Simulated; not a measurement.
# As2Fe2Li2, PBE: a self-consistent calculation at fixed positions

Program: an electronic-structure code (development build), plane waves with its own PAW datasets. The cell is strained, with displaced atoms. It was generated, and needn't be a real material.

## Input

Lengths are in Å, energies in eV and positions fractional. Keys for the starting density, mixing and convergence are left out.

```yaml
crystal:
  lattice:
    - [3.768456, 0.010344, -0.005244]
    - [0.010344, 3.743575, -0.006674]
    - [-0.008789, -0.011186, 6.233855]
  atoms:
    - { symbol: As, position: [0.285075, 0.255459, 0.222736] }
    - { symbol: As, position: [0.748108, 0.731811, 0.781549] }
    - { symbol: Fe, position: [0.741928, 0.275318, 0.006559] }
    - { symbol: Fe, position: [0.276457, 0.752513, 0.006445] }
    - { symbol: Li, position: [0.242611, 0.239929, 0.661913] }
    - { symbol: Li, position: [0.77022, 0.734269, 0.354357] }
kpoints:
  mp_grid: { grid: [5, 5, 3], shift: [0.0, 0.5, 0.5] }
magnetization:
  spin_polarized: false
scf:
  occupations: { method: fermi_dirac }
  lower_state_search: "off"
hamiltonian:
  pseudopotentials: { kind: paw }
  xc: pbe
basis:
  ecutwfc: 420
```

## Result

- Free energy: -19084.9754 eV per cell, -3180.8292 eV per atom (its zero depends on the PAW datasets)
- Energy extrapolated to zero smearing: -19084.9137 eV per cell
- Valence electrons: 68
- k-points at the start of the run: 38
- Spin: not polarised

Electrons near each atom are the smooth valence density's integral over a sphere (radii in Å: As 1.40, Fe 1.40, Li 1.40). The spheres may overlap, only waves up to 11 Å⁻¹ are summed, and the values aren't ionic charges.

| Atom | Electrons |
|---|---|
| As 1 | 14.56 |
| As 2 | 14.50 |
| Fe 3 | 16.27 |
| Fe 4 | 16.21 |
| Li 5 | 2.74 |
| Li 6 | 2.75 |

Long-wave Fourier components of the smooth valence density, as its integral over the cell times exp(-iG·r), in electrons:

| h k l | d, Å | Re | Im |
|---|---|---|---|
| 0 0 1 | 6.234 | 31.5 | -1.12 |
| 1 0 0 | 3.768 | -5.09 | 0.43 |
| 0 1 0 | 3.744 | -3.62 | 0.09 |
| 1 0 -1 | 3.229 | 14.1 | -1.82 |
| 1 0 1 | 3.221 | -20.5 | 2.45 |
| 0 1 -1 | 3.214 | 15.5 | 0.73 |
| 0 1 1 | 3.204 | -19.4 | -0.23 |
| 0 0 2 | 3.117 | 2.72 | -1.26 |
| 1 1 0 | 2.663 | -0.56 | -2.07 |
| 1 -1 0 | 2.648 | 0.81 | -3.72 |
| 1 1 -1 | 2.453 | 15.3 | -1.62 |
| 1 1 1 | 2.445 | 21.8 | -3.74 |
| 1 -1 1 | 2.438 | -19.3 | 0.18 |
| 1 -1 -1 | 2.437 | -17.3 | -1.79 |

This state isn't known to be the ground state.
